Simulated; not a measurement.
# Sr2InNbO6, r2SCAN: a self-consistent calculation at fixed positions

Program: an electronic-structure code (development build), plane waves with its own PAW datasets. The cell is a known structure type with other elements put in, at an estimated volume. It was generated, and needn't be a real material.

## Input

Lengths are in Å, energies in eV and positions fractional. Keys for the starting density, mixing and convergence are left out.

```yaml
crystal:
  lattice:
    - [0.0, 5.780119, 0.0]
    - [5.780119, 0.0, 0.0]
    - [2.89006, 2.89006, -4.09774]
  atoms:
    - { symbol: Sr, position: [0.75, 0.25, 0.5] }
    - { symbol: Sr, position: [0.25, 0.75, 0.5] }
    - { symbol: In, position: [0.0, 0.0, 0.0] }
    - { symbol: Nb, position: [0.5, 0.5, 0.0] }
    - { symbol: O, position: [0.2641, 0.2641, 0.4718] }
    - { symbol: O, position: [0.7359, 0.7359, 0.5282] }
    - { symbol: O, position: [0.28, 0.2229, 0.0] }
    - { symbol: O, position: [0.2229, 0.72, 0.0] }
    - { symbol: O, position: [0.72, 0.7771, 0.0] }
    - { symbol: O, position: [0.7771, 0.28, 0.0] }
kpoints:
  mp_grid: { grid: [4, 4, 5], shift: [0.0, 0.0, 0.5] }
magnetization:
  spin_polarized: false
scf:
  occupations: { method: fermi_dirac }
  lower_state_search: "off"
hamiltonian:
  pseudopotentials: { kind: paw }
  xc: r2scan
basis:
  ecutwfc: 500
```

## Result

- Free energy: -20710.0925 eV per cell, -2071.0092 eV per atom (its zero depends on the PAW datasets)
- Energy extrapolated to zero smearing: -20710.0925 eV per cell
- Valence electrons: 82
- k-points at the start of the run: 42
- Spin: not polarised

Electrons near each atom are the smooth valence density's integral over a sphere (radii in Å: Sr 1.40, In 1.40, Nb 1.40, O 0.95). The spheres may overlap, only waves up to 11 Å⁻¹ are summed, and the values aren't ionic charges.

| Atom | Electrons |
|---|---|
| Sr 1 | 7.97 |
| Sr 2 | 7.97 |
| In 3 | 11.92 |
| Nb 4 | 11.91 |
| O 5 | 5.77 |
| O 6 | 5.77 |
| O 7 | 5.76 |
| O 8 | 5.76 |
| O 9 | 5.76 |
| O 10 | 5.76 |

Long-wave Fourier components of the smooth valence density, as the integral over the cell of the density times exp(-iG·r), in electrons:

| h k l | d, Å | Re | Im |
|---|---|---|---|
| 0 1 1 | 4.723 | -0.60 | 0.00 |
| 1 0 1 | 4.723 | -0.60 | 0.00 |
| 0 1 0 | 4.723 | -0.60 | 0.00 |
| 1 0 0 | 4.723 | -0.60 | 0.00 |
| 0 0 1 | 4.098 | 16.2 | 0.00 |
| 1 1 1 | 4.087 | 15.3 | 0.00 |
| 1 -1 0 | 4.087 | 15.3 | 0.00 |
| 1 1 0 | 2.894 | 13.1 | 0.00 |
| 1 1 2 | 2.894 | 13.1 | 0.00 |
| 1 -1 1 | 2.894 | 13.1 | 0.00 |
| 1 -1 -1 | 2.894 | 13.1 | 0.00 |
| 0 2 1 | 2.890 | 14.7 | 0.00 |
| 2 0 1 | 2.890 | 14.7 | 0.00 |
| 0 1 2 | 2.470 | 3.06 | 0.00 |

This state isn't known to be the ground state.
